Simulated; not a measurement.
# In2Co3S2Cr4P4, r2SCAN: a self-consistent calculation at fixed positions

Program: an electronic-structure code (development build), plane waves with its own PAW datasets. The cell is a stack of two films. It was generated, and needn't be a real material.

## Input

Lengths are in Å, energies in eV and positions fractional. Keys for the starting density, mixing and convergence are left out.

```yaml
crystal:
  lattice:
    - [5.603209, -0.056966, 0.023779]
    - [0.059052, -5.500383, 0.061035]
    - [0.033527, -0.083012, 7.912246]
  atoms:
    - { symbol: In, position: [0.517796, 0.712286, 0.36379] }
    - { symbol: Co, position: [0.237302, 0.465235, 0.139282] }
    - { symbol: Co, position: [0.028289, 0.723225, 0.36652] }
    - { symbol: Co, position: [0.255924, 0.964816, 0.135995] }
    - { symbol: S, position: [0.537491, 0.202617, 0.158222] }
    - { symbol: S, position: [0.924105, 0.717977, 0.122814] }
    - { symbol: In, position: [0.010909, 0.204474, 0.382559] }
    - { symbol: Cr, position: [0.629347, 0.88829, 0.845716] }
    - { symbol: Cr, position: [0.608639, 0.55818, 0.65011] }
    - { symbol: Cr, position: [0.136912, 0.390828, 0.648061] }
    - { symbol: Cr, position: [0.140566, 0.060917, 0.863482] }
    - { symbol: P, position: [0.816864, 0.349462, 0.874565] }
    - { symbol: P, position: [0.428075, 0.098284, 0.657033] }
    - { symbol: P, position: [0.935832, 0.850377, 0.665246] }
    - { symbol: P, position: [0.317512, 0.603239, 0.849713] }
kpoints:
  mp_grid: { grid: [3, 4, 3], shift: [0.0, 0.5, 0.0] }
magnetization:
  spin_polarized: false
scf:
  occupations: { method: methfessel_paxton, width: 0.0447 }
  lower_state_search: "off"
hamiltonian:
  pseudopotentials: { kind: paw }
  xc: r2scan
basis:
  ecutwfc: 500
```

## Result

- Free energy: -44993.3243 eV per cell, -2999.5550 eV per atom (its zero depends on the PAW datasets)
- Energy extrapolated to zero smearing: -44993.3239 eV per cell
- Valence electrons: 165
- k-points at the start of the run: 18
- Spin: not polarised

Electrons near each atom are the smooth valence density's integral over a sphere (radii in Å: In 1.40, Co 1.39, S 1.32, Cr 1.40, P 1.39). The spheres may overlap, only waves up to 11 Å⁻¹ are summed, and the values aren't ionic charges.

| Atom | Electrons |
|---|---|
| In 1 | 11.52 |
| Co 2 | 16.91 |
| Co 3 | 17.00 |
| Co 4 | 17.10 |
| S 5 | 5.46 |
| S 6 | 5.63 |
| In 7 | 11.54 |
| Cr 8 | 13.74 |
| Cr 9 | 13.67 |
| Cr 10 | 13.73 |
| Cr 11 | 13.75 |
| P 12 | 4.44 |
| P 13 | 4.81 |
| P 14 | 4.75 |
| P 15 | 4.81 |

Long-wave Fourier components of the smooth valence density, as its integral over the cell times exp(-iG·r), in electrons:

| h k l | d, Å | Re | Im |
|---|---|---|---|
| 0 0 1 | 7.911 | 1.83 | -6.06 |
| 1 0 0 | 5.602 | 13.4 | -32.2 |
| 0 1 0 | 5.499 | -1.80 | 15.4 |
| 1 0 1 | 4.590 | -29.0 | -27.4 |
| 0 1 1 | 4.561 | 30.3 | -4.53 |
| 1 0 -1 | 4.554 | 12.1 | -3.38 |
| 0 1 -1 | 4.470 | 9.37 | -7.22 |
| 1 1 0 | 3.966 | -12.0 | -12.6 |
| 0 0 2 | 3.955 | -23.4 | -2.13 |
| 1 -1 0 | 3.884 | 15.8 | 9.06 |
| 1 1 1 | 3.576 | 10.9 | -6.44 |
| 1 1 -1 | 3.515 | -15.3 | 10.5 |
| 1 -1 -1 | 3.500 | 6.67 | -19.4 |
| 1 -1 1 | 3.473 | -16.1 | 8.66 |

This state isn't known to be the ground state.
